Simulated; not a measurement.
# Si4Nb4Ir4, a composed functional: a self-consistent calculation at fixed positions

Program: an electronic-structure code (development build), plane waves with its own PAW datasets. The cell is a known structure type with other elements put in, at an estimated volume. It was generated, and needn't be a real material.

## Input

Lengths are in Å, energies in eV and positions fractional. Keys for the starting density, mixing and convergence are left out.

```yaml
crystal:
  lattice:
    - [6.40862, 0.0, 0.0]
    - [0.0, 3.803232, 0.0]
    - [0.0, 0.0, 7.299144]
  atoms:
    - { symbol: Si, position: [0.7327, 0.25, 0.3772] }
    - { symbol: Si, position: [0.7673, 0.75, 0.8772] }
    - { symbol: Si, position: [0.2327, 0.25, 0.1228] }
    - { symbol: Si, position: [0.2673, 0.75, 0.6228] }
    - { symbol: Nb, position: [0.97618, 0.25, 0.6721] }
    - { symbol: Nb, position: [0.52382, 0.75, 0.1721] }
    - { symbol: Nb, position: [0.47618, 0.25, 0.8279] }
    - { symbol: Nb, position: [0.02382, 0.75, 0.3279] }
    - { symbol: Ir, position: [0.35459, 0.25, 0.43558] }
    - { symbol: Ir, position: [0.14541, 0.75, 0.93558] }
    - { symbol: Ir, position: [0.85459, 0.25, 0.06442] }
    - { symbol: Ir, position: [0.64541, 0.75, 0.56442] }
kpoints:
  mp_grid: { grid: [3, 5, 3], shift: [0.0, 0.0, 0.5] }
magnetization:
  spin_polarized: false
scf:
  occupations: { method: fermi_dirac, width: 0.0559 }
  lower_state_search: "off"
hamiltonian:
  pseudopotentials: { kind: paw }
  xc:
    exchange: { pbe: { weight: 1.0, kappa: 0.866, mu: 0.1799 } }
    correlation: { pbe: { weight: 1.0, beta: 0.0451 } }
basis:
  ecutwfc: 420
```

## Result

- Free energy: -68242.8194 eV per cell, -5686.9016 eV per atom (its zero depends on the PAW datasets)
- Energy extrapolated to zero smearing: -68242.8018 eV per cell
- Valence electrons: 136
- k-points at the start of the run: 12
- Spin: not polarised

Electrons near each atom are the smooth valence density's integral over a sphere (radii in Å: Si 1.40, Nb 1.40, Ir 1.40). The spheres may overlap, only waves up to 11 Å⁻¹ are summed, and the values aren't ionic charges.

| Atom | Electrons |
|---|---|
| Si 1 | 4.21 |
| Si 2 | 4.21 |
| Si 3 | 4.21 |
| Si 4 | 4.21 |
| Nb 5 | 11.36 |
| Nb 6 | 11.36 |
| Nb 7 | 11.36 |
| Nb 8 | 11.36 |
| Ir 9 | 16.37 |
| Ir 10 | 16.37 |
| Ir 11 | 16.37 |
| Ir 12 | 16.37 |

Long-wave Fourier components of the smooth valence density, as its integral over the cell times exp(-iG·r), in electrons:

| h k l | d, Å | Re | Im |
|---|---|---|---|
| 1 0 1 | 4.816 | 13.1 | 0.00 |
| 1 0 -1 | 4.816 | 13.1 | 0.00 |
| 0 0 2 | 3.650 | 14.4 | 0.00 |
| 0 1 1 | 3.373 | 5.39 | 0.00 |
| 0 1 -1 | 3.373 | -5.39 | 0.00 |
| 2 0 0 | 3.204 | 11.8 | 0.00 |
| 1 0 2 | 3.171 | 22.6 | 0.00 |
| 1 0 -2 | 3.171 | -22.6 | 0.00 |
| 1 1 1 | 2.985 | 23.9 | 0.00 |
| 1 1 -1 | 2.985 | 23.9 | 0.00 |
| 1 -1 1 | 2.985 | -23.9 | 0.00 |
| 1 -1 -1 | 2.985 | -23.9 | 0.00 |
| 2 0 1 | 2.934 | 7.41 | 0.00 |
| 2 0 -1 | 2.934 | -7.41 | 0.00 |

This state isn't known to be the ground state.
